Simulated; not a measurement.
# PdS4Cd, a composed functional: a self-consistent calculation at fixed positions

Program: an electronic-structure code (development build), plane waves with its own PAW datasets. The cell is a crystal's, with a point defect. It was generated, and needn't be a real material.

## Input

Lengths are in Å, energies in eV and positions fractional. Keys for the starting density, mixing and convergence are left out.

```yaml
crystal:
  lattice:
    - [-0.123149, -0.150314, 4.112522]
    - [5.153997, -5.416921, 2.092272]
    - [5.438513, 5.578288, -2.418774]
  atoms:
    - { symbol: Pd, position: [0.986441, 0.006553, 0.001739] }
    - { symbol: S, position: [0.42682, 0.028939, 0.288603] }
    - { symbol: S, position: [0.562468, 0.280276, 0.982664] }
    - { symbol: S, position: [0.182104, 0.996586, 0.729395] }
    - { symbol: S, position: [0.874824, 0.694101, 0.017094] }
    - { symbol: Cd, position: [0.740148, 0.508368, 0.497506] }
kpoints:
  mp_grid: { grid: [3, 1, 1], shift: [0, 0, 0] }
magnetization:
  spin_polarized: false
scf:
  occupations: { method: fermi_dirac }
hamiltonian:
  pseudopotentials: { kind: paw }
  xc:
    exchange: hjs_pbesol
    correlation: pbesol
    exx: { coeff: 0.152, omega: 0.282 }
basis:
  ecutwfc: 420
```

## Result

The hybrid ran on the mesh above. Its free energy and density were then corrected to a 5×3×3 mesh, by adding the change that a PBEsol run showed between the two meshes.

- Free energy: -18660.7523 eV per cell, -3110.1254 eV per atom (its zero depends on the PAW datasets)
- Valence electrons: 62
- k-points at the start of the run: 2
- Spin: not polarised

Electrons near each atom are the smooth valence density's integral over a sphere (radii in Å: Pd 1.40, S 1.32, Cd 1.40). The spheres may overlap, only waves up to 11 Å⁻¹ are summed, and the values aren't ionic charges.

| Atom | Electrons |
|---|---|
| Pd 1 | 17.01 |
| S 2 | 4.85 |
| S 3 | 4.89 |
| S 4 | 4.80 |
| S 5 | 4.80 |
| Cd 6 | 18.43 |

Long-wave Fourier components of the smooth valence density, as its integral over the cell times exp(-iG·r), in electrons:

| h k l | d, Å | Re | Im |
|---|---|---|---|
| 0 0 1 | 7.666 | 6.70 | -0.38 |
| 0 1 0 | 7.463 | 5.76 | -0.74 |
| 0 1 -1 | 5.410 | 28.4 | -1.82 |
| 0 1 1 | 5.287 | 28.4 | -1.19 |
| 1 1 -1 | 3.928 | 10.9 | 15.9 |
| 1 0 -1 | 3.900 | 12.3 | -13.4 |
| 0 0 2 | 3.833 | 28.9 | 0.97 |
| 1 1 0 | 3.748 | 10.4 | -14.4 |
| 1 0 0 | 3.745 | 9.92 | 15.4 |
| 0 2 0 | 3.732 | 28.9 | -4.76 |
| 0 1 -2 | 3.442 | -10.7 | 0.57 |
| 0 2 -1 | 3.386 | -6.56 | 0.00 |
| 0 1 2 | 3.378 | -7.61 | 0.49 |
| 0 2 1 | 3.325 | -9.41 | -0.31 |

This state isn't known to be the ground state.
